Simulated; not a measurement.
# VAgRb2Br6, PBE +U: a self-consistent calculation at fixed positions

Program: an electronic-structure code (development build), plane waves with its own PAW datasets. The cell is a known structure type with other elements put in, at an estimated volume. It was generated, and needn't be a real material.

## Input

Lengths are in Å, energies in eV and positions fractional. Keys for the starting density, mixing and convergence are left out.

```yaml
crystal:
  lattice:
    - [0.0, 5.46682017, 5.46682017]
    - [5.46682017, 0.0, 5.46682017]
    - [5.46682017, 5.46682017, 0.0]
  atoms:
    - { symbol: V, position: [0.0, 0.0, 0.0], spin: -3.0 }
    - { symbol: Ag, position: [0.5, 0.5, 0.5] }
    - { symbol: Rb, position: [0.25, 0.25, 0.25] }
    - { symbol: Rb, position: [0.75, 0.75, 0.75] }
    - { symbol: Br, position: [0.765236455, 0.234763545, 0.234763545] }
    - { symbol: Br, position: [0.234763545, 0.765236455, 0.765236455] }
    - { symbol: Br, position: [0.234763545, 0.765236455, 0.234763545] }
    - { symbol: Br, position: [0.765236455, 0.234763545, 0.765236455] }
    - { symbol: Br, position: [0.234763545, 0.234763545, 0.765236455] }
    - { symbol: Br, position: [0.765236455, 0.765236455, 0.234763545] }
kpoints:
  mp_grid: { grid: [3, 3, 3], shift: [0.0, 0.0, 0.0] }
magnetization:
  spin_polarized: true
scf:
  occupations: { method: gaussian, width: 0.0458 }
hamiltonian:
  pseudopotentials: { kind: paw }
  xc: pbe
  hubbard:
    projectors: all-electron-ortho-atomic
    sites: [{ species: V, l: d, u_eff: 2.73 }]
basis:
  ecutwfc: 420
```

## Result

- Free energy: -33746.3553 eV per cell, -3374.6355 eV per atom (its zero depends on the PAW datasets)
- Valence electrons: 92
- Spin: collinear
- Total spin moment of the cell: about -2.0 μB

Electrons near each atom are the smooth valence density's integral over a sphere (radii in Å: V 1.40, Ag 1.40, Rb 1.40, Br 1.40). The spheres may overlap, only waves up to 11 Å⁻¹ are summed, and the values aren't ionic charges. The spin moments are the program's own, from other spheres that don't overlap.

| Atom | Electrons | Spin moment, μB |
|---|---|---|
| V 1 | 11.85 | -1.89 |
| Ag 2 | 17.81 | 0.02 |
| Rb 3 | 7.42 | 0.00 |
| Rb 4 | 7.42 | 0.00 |
| Br 5 | 6.10 | 0.02 |
| Br 6 | 6.10 | 0.02 |
| Br 7 | 6.10 | 0.02 |
| Br 8 | 6.10 | 0.02 |
| Br 9 | 6.10 | 0.02 |
| Br 10 | 6.10 | 0.02 |

Eigenvalues of the Hubbard occupation matrices (spin up; spin down):

- V 1 3d: 0.06 0.06 0.08 0.23 0.23; 0.13 0.34 0.34 0.99 0.99

Long-wave Fourier components of the smooth valence density, as its integral over the cell times exp(-iG·r), in electrons:

| h k l | d, Å | Re | Im |
|---|---|---|---|
| 0 0 1 | 6.312 | -2.38 | 0.00 |
| 0 1 0 | 6.312 | -2.38 | 0.00 |
| 1 0 0 | 6.312 | -2.38 | 0.00 |
| 1 1 1 | 6.312 | -2.37 | 0.00 |
| 0 1 1 | 5.467 | 24.9 | 0.00 |
| 1 0 1 | 5.467 | 24.9 | 0.00 |
| 1 1 0 | 5.467 | 24.9 | 0.00 |
| 0 1 -1 | 3.866 | 26.8 | 0.00 |
| 1 0 -1 | 3.866 | 26.8 | 0.00 |
| 1 1 2 | 3.866 | 26.9 | 0.00 |
| 1 2 1 | 3.866 | 26.9 | 0.00 |
| 1 -1 0 | 3.866 | 26.8 | 0.00 |
| 2 1 1 | 3.866 | 26.9 | 0.00 |
| 0 1 2 | 3.297 | -5.37 | 0.00 |

This state isn't known to be the ground state.
